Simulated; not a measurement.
# Rb2NaCrF6, PBE: a self-consistent calculation at fixed positions

Program: an electronic-structure code (development build), plane waves with its own PAW datasets. The cell is disordered. It was generated, and needn't be a real material.

## Input

Lengths are in Å, energies in eV and positions fractional. Keys for the starting density, mixing and convergence are left out.

```yaml
crystal:
  lattice:
    - [5.924092, 0.867156, -0.326589]
    - [-0.219622, 5.186467, -0.491232]
    - [0.265696, 0.682805, 5.103875]
  atoms:
    - { symbol: Rb, position: [0.18566, 0.0393, 0.610904] }
    - { symbol: Rb, position: [0.716118, 0.834995, 0.924685] }
    - { symbol: Na, position: [0.323763, 0.50054, 0.836872] }
    - { symbol: Cr, position: [0.718273, 0.312679, 0.477294] }
    - { symbol: F, position: [0.205356, 0.822068, 0.177825] }
    - { symbol: F, position: [0.026454, 0.101562, 0.163796] }
    - { symbol: F, position: [0.057594, 0.504887, 0.425998] }
    - { symbol: F, position: [0.034767, 0.50845, 0.117854] }
    - { symbol: F, position: [0.311061, 0.567738, 0.35185] }
    - { symbol: F, position: [0.528014, 0.468439, 0.177607] }
kpoints:
  mp_grid: { grid: [3, 4, 4], shift: [0.0, 0.5, 0.0] }
magnetization:
  spin_polarized: false
scf:
  occupations: { method: fermi_dirac }
  lower_state_search: "off"
hamiltonian:
  pseudopotentials: { kind: paw }
  xc: pbe
basis:
  ecutwfc: 420
```

## Result

- Free energy: -16231.7352 eV per cell, -1623.1735 eV per atom (its zero depends on the PAW datasets)
- Energy extrapolated to zero smearing: -16231.4888 eV per cell
- Valence electrons: 83
- k-points at the start of the run: 24
- Spin: not polarised

Electrons near each atom are the smooth valence density's integral over a sphere (radii in Å: Rb 1.40, Na 1.40, Cr 1.40, F 0.96). The spheres may overlap, only waves up to 11 Å⁻¹ are summed, and the values aren't ionic charges.

| Atom | Electrons |
|---|---|
| Rb 1 | 7.54 |
| Rb 2 | 7.51 |
| Na 3 | 8.43 |
| Cr 4 | 12.87 |
| F 5 | 6.68 |
| F 6 | 6.64 |
| F 7 | 6.72 |
| F 8 | 6.73 |
| F 9 | 6.76 |
| F 10 | 6.74 |

Long-wave Fourier components of the smooth valence density, as the integral over the cell of the density times exp(-iG·r), in electrons:

| h k l | d, Å | Re | Im |
|---|---|---|---|
| 1 0 0 | 5.961 | 7.36 | -10.8 |
| 0 1 0 | 5.181 | -19.8 | -3.07 |
| 0 0 1 | 5.152 | -2.56 | -17.4 |
| 1 1 0 | 4.135 | 18.8 | 3.48 |
| 1 0 1 | 3.922 | -3.81 | -11.3 |
| 1 0 -1 | 3.874 | 3.33 | 4.17 |
| 1 -1 0 | 3.719 | -3.80 | 5.21 |
| 0 1 1 | 3.719 | 4.13 | 21.8 |
| 0 1 -1 | 3.591 | 3.43 | 4.53 |
| 1 1 1 | 3.284 | -9.86 | -6.83 |
| 1 1 -1 | 3.169 | -4.38 | 14.9 |
| 1 -1 -1 | 3.040 | 15.9 | 0.51 |
| 1 -1 1 | 2.991 | 11.4 | 15.5 |
| 2 0 0 | 2.981 | -8.38 | -11.8 |

This state isn't known to be the ground state. Spin polarisation was switched off, and a magnetic state may lie much lower.
